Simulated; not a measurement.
# Zr4C2S2Se, r2SCAN: a self-consistent calculation at fixed positions

Program: an electronic-structure code (development build), plane waves with its own PAW datasets. The cell is a crystal's, with a point defect. It was generated, and needn't be a real material.

## Input

Lengths are in Å, energies in eV and positions fractional. Keys for the starting density, mixing and convergence are left out.

```yaml
crystal:
  lattice:
    - [1.790352, 3.194543, -0.088252]
    - [-1.802931, 3.201805, 0.012252]
    - [-0.358396, -0.15647, 12.778463]
  atoms:
    - { symbol: Zr, position: [0.382182, 0.308484, 0.095153] }
    - { symbol: Zr, position: [0.654308, 0.690427, 0.58027] }
    - { symbol: Zr, position: [0.312606, 0.361649, 0.398184] }
    - { symbol: Zr, position: [0.600569, 0.739544, 0.893482] }
    - { symbol: C, position: [0.045062, 0.931893, 0.989721] }
    - { symbol: C, position: [0.993324, 0.038921, 0.500399] }
    - { symbol: S, position: [0.665251, 0.676021, 0.24103] }
    - { symbol: S, position: [0.363106, 0.353383, 0.742667] }
    - { symbol: Se, position: [0.944749, 0.990628, 0.247082] }
kpoints:
  mp_grid: { grid: [6, 6, 2], shift: [0.0, 0.5, 0.0] }
magnetization:
  spin_polarized: false
scf:
  occupations: { method: fermi_dirac }
  lower_state_search: "off"
hamiltonian:
  pseudopotentials: { kind: paw }
  xc: r2scan
total_charge: 1
basis:
  ecutwfc: 500
```

## Result

- Free energy: -24589.2152 eV per cell, -2732.1350 eV per atom (its zero depends on the PAW datasets)
- Energy extrapolated to zero smearing: -24589.1440 eV per cell
- Valence electrons: 83
- k-points at the start of the run: 36
- Spin: not polarised

Electrons near each atom are the smooth valence density's integral over a sphere (radii in Å: Zr 1.40, C 1.06, S 1.32, Se 1.40). The spheres may overlap, only waves up to 11 Å⁻¹ are summed, and the values aren't ionic charges.

| Atom | Electrons |
|---|---|
| Zr 1 | 10.05 |
| Zr 2 | 9.89 |
| Zr 3 | 10.02 |
| Zr 4 | 9.83 |
| C 5 | 3.68 |
| C 6 | 3.74 |
| S 7 | 6.41 |
| S 8 | 5.31 |
| Se 9 | 16.31 |

Long-wave Fourier components of the smooth valence density, as its integral over the cell times exp(-iG·r), in electrons:

| h k l | d, Å | Re | Im |
|---|---|---|---|
| 0 0 1 | 12.761 | -0.44 | -15.9 |
| 0 0 2 | 6.380 | -2.94 | 0.43 |
| 0 0 3 | 4.254 | -3.81 | 13.1 |
| 1 1 0 | 3.197 | 1.35 | 5.82 |
| 0 0 4 | 3.190 | 4.12 | -0.97 |
| 0 1 0 | 3.136 | 4.17 | 2.70 |
| 1 0 0 | 3.123 | -3.12 | 2.29 |
| 1 1 -1 | 3.119 | -10.4 | 11.3 |
| 1 1 1 | 3.084 | 12.3 | -8.33 |
| 1 0 -1 | 3.077 | -0.66 | 10.4 |
| 0 1 1 | 3.072 | -4.08 | -8.29 |
| 0 1 -1 | 3.020 | 9.98 | 9.65 |
| 1 0 1 | 2.992 | -4.41 | -12.0 |
| 1 1 -2 | 2.887 | -8.07 | -4.23 |

This state isn't known to be the ground state.
